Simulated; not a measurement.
# CrKP2S7, PBE: a self-consistent calculation at fixed positions

Program: an electronic-structure code (development build), plane waves with its own PAW datasets. The cell is strained, with displaced atoms. It was generated, and needn't be a real material.

## Input

Lengths are in Å, energies in eV and positions fractional. Keys for the starting density, mixing and convergence are left out.

```yaml
crystal:
  lattice:
    - [4.415134, 4.949983, -0.036163]
    - [4.310074, -4.856653, -0.026869]
    - [0.943318, 0.01565, -6.371463]
  atoms:
    - { symbol: Cr, position: [0.506844, 0.498728, 0.011627] }
    - { symbol: K, position: [0.090473, 0.915188, 0.503305] }
    - { symbol: P, position: [0.053434, 0.362968, 0.911243] }
    - { symbol: P, position: [0.638123, 0.947825, 0.066607] }
    - { symbol: S, position: [0.817288, 0.491011, 0.765303] }
    - { symbol: S, position: [0.535563, 0.172747, 0.226929] }
    - { symbol: S, position: [0.517307, 0.855456, 0.835217] }
    - { symbol: S, position: [0.14378, 0.504911, 0.160945] }
    - { symbol: S, position: [0.312364, 0.387767, 0.721771] }
    - { symbol: S, position: [0.619691, 0.67564, 0.289651] }
    - { symbol: S, position: [0.960006, 0.02899, 0.01376] }
kpoints:
  mp_grid: { grid: [3, 3, 3], shift: [0.0, 0.0, 0.0] }
magnetization:
  spin_polarized: false
scf:
  occupations: { method: fermi_dirac }
  lower_state_search: "off"
hamiltonian:
  pseudopotentials: { kind: paw }
  xc: pbe
basis:
  ecutwfc: 420
```

## Result

- Free energy: -12745.6056 eV per cell, -1158.6914 eV per atom (its zero depends on the PAW datasets)
- Energy extrapolated to zero smearing: -12745.4445 eV per cell
- Valence electrons: 75
- k-points at the start of the run: 14
- Spin: not polarised

Electrons near each atom are the smooth valence density's integral over a sphere (radii in Å: Cr 1.40, K 1.40, P 1.39, S 1.32). The spheres may overlap, only waves up to 11 Å⁻¹ are summed, and the values aren't ionic charges.

| Atom | Electrons |
|---|---|
| Cr 1 | 13.30 |
| K 2 | 7.79 |
| P 3 | 5.43 |
| P 4 | 5.73 |
| S 5 | 5.35 |
| S 6 | 5.47 |
| S 7 | 5.62 |
| S 8 | 5.41 |
| S 9 | 5.48 |
| S 10 | 5.34 |
| S 11 | 5.46 |

Long-wave Fourier components of the smooth valence density, as its integral over the cell times exp(-iG·r), in electrons:

| h k l | d, Å | Re | Im |
|---|---|---|---|
| 1 0 0 | 6.542 | -10.5 | 0.49 |
| 0 1 0 | 6.408 | -10.7 | 1.75 |
| 0 0 1 | 6.364 | 21.1 | -0.59 |
| 1 -1 0 | 4.902 | 14.3 | 4.50 |
| 1 0 1 | 4.856 | -10.4 | 9.95 |
| 0 1 1 | 4.795 | -10.6 | -7.97 |
| 1 0 -1 | 4.315 | -14.4 | 0.94 |
| 1 1 0 | 4.310 | 6.46 | 0.19 |
| 0 1 -1 | 4.280 | -13.4 | -1.18 |
| 1 -1 1 | 3.887 | 5.22 | 12.0 |
| 1 -1 -1 | 3.881 | 5.80 | 12.5 |
| 1 1 1 | 3.854 | 8.06 | -1.21 |
| 1 1 -1 | 3.339 | -2.27 | 2.51 |
| 2 0 0 | 3.271 | 16.8 | -10.8 |

This state isn't known to be the ground state.
